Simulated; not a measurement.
# B4Ce2C4, r2SCAN: a self-consistent calculation at fixed positions

Program: an electronic-structure code (development build), plane waves with its own PAW datasets. The cell is a slab in vacuum. It was generated, and needn't be a real material.

## Input

Lengths are in Å, energies in eV and positions fractional. Keys for the starting density, mixing and convergence are left out.

```yaml
crystal:
  lattice:
    - [5.333888, 0.0, 0.0]
    - [-0.010518, 5.47592, 0.0]
    - [0.0, 0.0, 19.07428571]
  atoms:
    - { symbol: B, position: [0.358833, 0.843426, 0.4489455] }
    - { symbol: B, position: [0.132236, 0.358498, 0.44698269] }
    - { symbol: B, position: [0.64132, 0.141018, 0.44884855] }
    - { symbol: B, position: [0.85424, 0.62538, 0.44717857] }
    - { symbol: Ce, position: [0.967091, 0.990685, 0.55437388] }
    - { symbol: Ce, position: [0.478903, 0.487667, 0.55312687] }
    - { symbol: C, position: [0.145142, 0.643861, 0.44894815] }
    - { symbol: C, position: [0.326061, 0.14791, 0.44968254] }
    - { symbol: C, position: [0.833125, 0.316377, 0.44562612] }
    - { symbol: C, position: [0.658043, 0.824343, 0.44810553] }
kpoints:
  mp_grid: { grid: [4, 4, 1], shift: [0.0, 0.0, 0.0] }
magnetization:
  spin_polarized: false
scf:
  occupations: { method: fermi_dirac }
  lower_state_search: standard
hamiltonian:
  pseudopotentials: { kind: paw }
  xc: r2scan
efield:
  axis: 3
  dipole_correction: true
basis:
  ecutwfc: 500
```

## Result

- Free energy: -14809.2550 eV per cell, -1480.9255 eV per atom (its zero depends on the PAW datasets)
- Energy extrapolated to zero smearing: -14809.0120 eV per cell
- Valence electrons: 52
- k-points at the start of the run: 10
- Spin: not polarised

Electrons near each atom are the smooth valence density's integral over a sphere (radii in Å: B 1.15, Ce 1.40, C 1.06). The spheres may overlap, only waves up to 11 Å⁻¹ are summed, and the values aren't ionic charges.

| Atom | Electrons |
|---|---|
| B 1 | 3.46 |
| B 2 | 3.68 |
| B 3 | 3.66 |
| B 4 | 3.64 |
| Ce 5 | 9.25 |
| Ce 6 | 9.26 |
| C 7 | 4.26 |
| C 8 | 4.06 |
| C 9 | 4.27 |
| C 10 | 4.14 |

Long-wave Fourier components of the smooth valence density, as its integral over the cell times exp(-iG·r), in electrons:

| h k l | d, Å | Re | Im |
|---|---|---|---|
| 0 0 1 | 19.074 | -48.1 | -1.25 |
| 0 0 2 | 9.537 | 37.6 | 2.81 |
| 0 0 3 | 6.358 | -23.7 | -4.45 |
| 0 1 0 | 5.476 | -0.24 | -0.33 |
| 1 0 0 | 5.334 | 0.30 | 0.85 |
| 0 1 1 | 5.263 | 0.19 | 0.48 |
| 0 1 -1 | 5.263 | 0.27 | 0.10 |
| 1 0 1 | 5.137 | -0.30 | -0.91 |
| 1 0 -1 | 5.137 | -0.19 | -0.59 |
| 0 0 4 | 4.769 | 9.50 | 5.67 |
| 0 1 2 | 4.749 | -0.11 | -0.52 |
| 0 1 -2 | 4.749 | -0.25 | 0.12 |
| 1 0 2 | 4.655 | 0.18 | 0.79 |
| 1 0 -2 | 4.655 | -0.01 | 0.20 |

This state isn't known to be the ground state.
